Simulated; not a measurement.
# LuPd, BLYP: a self-consistent calculation at fixed positions

Program: an electronic-structure code (development build), plane waves with its own PAW datasets. The cell is a known structure type with other elements put in, at an estimated volume. It was generated, and needn't be a real material.

## Input

Lengths are in Å, energies in eV and positions fractional. Keys for the starting density, mixing and convergence are left out.

```yaml
crystal:
  lattice:
    - [3.403243, 0.0, 0.0]
    - [0.0, 3.403243, 0.0]
    - [0.0, 0.0, 3.403243]
  atoms:
    - { symbol: Lu, position: [0.0, 0.0, 0.0] }
    - { symbol: Pd, position: [0.5, 0.5, 0.5] }
kpoints:
  mp_grid: { grid: [5, 5, 5], shift: [0.0, 0.0, 0.0] }
magnetization:
  spin_polarized: false
scf:
  occupations: { method: fermi_dirac }
  lower_state_search: "off"
hamiltonian:
  pseudopotentials: { kind: paw }
  xc: blyp
basis:
  ecutwfc: 420
```

## Result

- Free energy: -21745.3097 eV per cell, -10872.6548 eV per atom (its zero depends on the PAW datasets)
- Energy extrapolated to zero smearing: -21745.2857 eV per cell
- Valence electrons: 43
- k-points at the start of the run: 10
- Spin: not polarised

Electrons near each atom are the smooth valence density's integral over a sphere (radii in Å: Lu 1.40, Pd 1.40). The spheres may overlap, only waves up to 11 Å⁻¹ are summed, and the values aren't ionic charges.

| Atom | Electrons |
|---|---|
| Lu 1 | 22.98 |
| Pd 2 | 17.39 |

Long-wave Fourier components of the smooth valence density, as its integral over the cell times exp(-iG·r), in electrons:

| h k l | d, Å | Re | Im |
|---|---|---|---|
| 0 0 1 | 3.403 | 5.57 | 0.00 |
| 0 1 0 | 3.403 | 5.57 | 0.00 |
| 1 0 0 | 3.403 | 5.57 | 0.00 |
| 0 1 1 | 2.406 | 24.2 | 0.00 |
| 0 1 -1 | 2.406 | 24.2 | 0.00 |
| 1 0 1 | 2.406 | 24.2 | 0.00 |
| 1 0 -1 | 2.406 | 24.2 | 0.00 |
| 1 1 0 | 2.406 | 24.2 | 0.00 |
| 1 -1 0 | 2.406 | 24.2 | 0.00 |
| 1 1 1 | 1.965 | 5.25 | 0.00 |
| 1 1 -1 | 1.965 | 5.25 | 0.00 |
| 1 -1 1 | 1.965 | 5.25 | 0.00 |
| 1 -1 -1 | 1.965 | 5.25 | 0.00 |
| 0 0 2 | 1.702 | 15.9 | 0.00 |

This state isn't known to be the ground state.
